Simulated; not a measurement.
# Mg2Ti2Te8, r2SCAN with spin-orbit coupling: a self-consistent calculation at fixed positions

Program: an electronic-structure code (development build), plane waves with its own PAW datasets. The cell is a known structure type with other elements put in, at an estimated volume. It was generated, and needn't be a real material.

## Input

Lengths are in Å, energies in eV and positions fractional. Keys for the starting density, mixing and convergence are left out.

```yaml
crystal:
  lattice:
    - [3.915958, 5.961204, 0.0]
    - [3.915958, -5.961204, 0.0]
    - [0.0, 0.0, -8.758011]
  atoms:
    - { symbol: Mg, position: [0.0, 0.0, 0.0] }
    - { symbol: Mg, position: [0.0, 0.0, 0.5] }
    - { symbol: Ti, position: [0.355, 0.645, 0.75] }
    - { symbol: Ti, position: [0.645, 0.355, 0.25] }
    - { symbol: Te, position: [0.24, 0.76, 0.97] }
    - { symbol: Te, position: [0.76, 0.24, 0.47] }
    - { symbol: Te, position: [0.76, 0.24, 0.03] }
    - { symbol: Te, position: [0.24, 0.76, 0.53] }
    - { symbol: Te, position: [0.24, 0.28, 0.75] }
    - { symbol: Te, position: [0.76, 0.72, 0.25] }
    - { symbol: Te, position: [0.28, 0.24, 0.25] }
    - { symbol: Te, position: [0.72, 0.76, 0.75] }
kpoints:
  mp_grid: { grid: [3, 3, 2], shift: [0.5, 0.5, 0.5] }
magnetization:
  noncollinear: true
  spin_orbit: true
scf:
  occupations: { method: fermi_dirac }
hamiltonian:
  pseudopotentials: { kind: paw_fr }
  xc: r2scan
basis:
  ecutwfc: 500
```

## Result

- Free energy: -64729.5931 eV per cell, -5394.1328 eV per atom (its zero depends on the PAW datasets)
- Energy extrapolated to zero smearing: -64729.4126 eV per cell
- Valence electrons: 172
- k-points at the start of the run: 4
- Spin: spinor wavefunctions, with every site's spin moment under 0.01 μB

Electrons near each atom are the smooth valence density's integral over a sphere (radii in Å: Mg 1.40, Ti 1.40, Te 1.40). The spheres may overlap, only waves up to 11 Å⁻¹ are summed, and the values aren't ionic charges.

| Atom | Electrons |
|---|---|
| Mg 1 | 8.78 |
| Mg 2 | 8.78 |
| Ti 3 | 11.58 |
| Ti 4 | 11.58 |
| Te 5 | 14.20 |
| Te 6 | 14.20 |
| Te 7 | 14.20 |
| Te 8 | 14.20 |
| Te 9 | 14.22 |
| Te 10 | 14.22 |
| Te 11 | 14.22 |
| Te 12 | 14.22 |

Long-wave Fourier components of the smooth valence density, as its integral over the cell times exp(-iG·r), in electrons:

| h k l | d, Å | Re | Im |
|---|---|---|---|
| 0 1 0 | 6.546 | 4.93 | 0.00 |
| 1 0 0 | 6.546 | 4.93 | 0.00 |
| 1 -1 0 | 5.961 | 11.0 | 0.00 |
| 0 1 1 | 5.243 | -25.9 | 0.00 |
| 0 1 -1 | 5.243 | 25.9 | 0.00 |
| 1 0 1 | 5.243 | 25.9 | 0.00 |
| 1 0 -1 | 5.243 | -25.9 | 0.00 |
| 1 -1 1 | 4.928 | -30.2 | 0.00 |
| 1 -1 -1 | 4.928 | 30.2 | 0.00 |
| 0 0 2 | 4.379 | -5.87 | 0.00 |
| 1 1 0 | 3.916 | 33.3 | 0.00 |
| 0 1 2 | 3.640 | 30.6 | 0.00 |
| 0 1 -2 | 3.640 | 30.6 | 0.00 |
| 1 0 2 | 3.640 | 30.6 | 0.00 |

This state isn't known to be the ground state.
